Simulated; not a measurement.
# Na2S2Hg, a composed functional: a self-consistent calculation at fixed positions

Program: an electronic-structure code (development build), plane waves with its own PAW datasets. The cell is a known structure type with other elements put in, at an estimated volume. It was generated, and needn't be a real material.

## Input

Lengths are in Å, energies in eV and positions fractional. Keys for the starting density, mixing and convergence are left out.

```yaml
crystal:
  lattice:
    - [0.0, 3.759354, 0.0]
    - [3.759354, 0.0, 0.0]
    - [1.879677, 1.879677, -7.320847]
  atoms:
    - { symbol: Na, position: [0.325, 0.325, 0.35] }
    - { symbol: Na, position: [0.675, 0.675, 0.65] }
    - { symbol: S, position: [0.147, 0.147, 0.706] }
    - { symbol: S, position: [0.853, 0.853, 0.294] }
    - { symbol: Hg, position: [0.0, 0.0, 0.0] }
kpoints:
  mp_grid: { grid: [3, 3, 2], shift: [0, 0, 0] }
magnetization:
  spin_polarized: false
scf:
  occupations: { method: gaussian, width: 0.1474 }
hamiltonian:
  pseudopotentials: { kind: paw }
  xc: { exchange: pbesol, correlation: pbesol, exx: { coeff: 0.267 } }
basis:
  ecutwfc: 420
```

## Result

The hybrid ran on the mesh above. Its free energy and density were then corrected to a 5×5×3 mesh, by adding the change that a PBEsol run showed between the two meshes.

- Free energy: -18455.7391 eV per cell, -3691.1478 eV per atom (its zero depends on the PAW datasets)
- Valence electrons: 50
- k-points at the start of the run: 8
- Spin: not polarised

Electrons near each atom are the smooth valence density's integral over a sphere (radii in Å: Na 1.40, S 1.32, Hg 1.40). The spheres may overlap, only waves up to 11 Å⁻¹ are summed, and the values aren't ionic charges.

| Atom | Electrons |
|---|---|
| Na 1 | 8.45 |
| Na 2 | 8.45 |
| S 3 | 5.64 |
| S 4 | 5.64 |
| Hg 5 | 19.01 |

Long-wave Fourier components of the smooth valence density, as its integral over the cell times exp(-iG·r), in electrons:

| h k l | d, Å | Re | Im |
|---|---|---|---|
| 0 0 1 | 7.321 | 5.42 | 0.00 |
| 0 0 2 | 3.660 | 3.56 | 0.00 |
| 0 1 0 | 3.641 | 12.1 | 0.00 |
| 0 1 1 | 3.641 | 12.1 | 0.00 |
| 1 0 0 | 3.641 | 12.1 | 0.00 |
| 1 0 1 | 3.641 | 12.1 | 0.00 |
| 0 1 2 | 2.978 | 20.6 | 0.00 |
| 0 1 -1 | 2.978 | 20.6 | 0.00 |
| 1 0 2 | 2.978 | 20.6 | 0.00 |
| 1 0 -1 | 2.978 | 20.6 | 0.00 |
| 1 1 1 | 2.658 | 27.8 | 0.00 |
| 1 -1 0 | 2.658 | 27.8 | 0.00 |
| 1 1 0 | 2.499 | 2.30 | 0.00 |
| 1 1 2 | 2.499 | 2.30 | 0.00 |

This state isn't known to be the ground state.
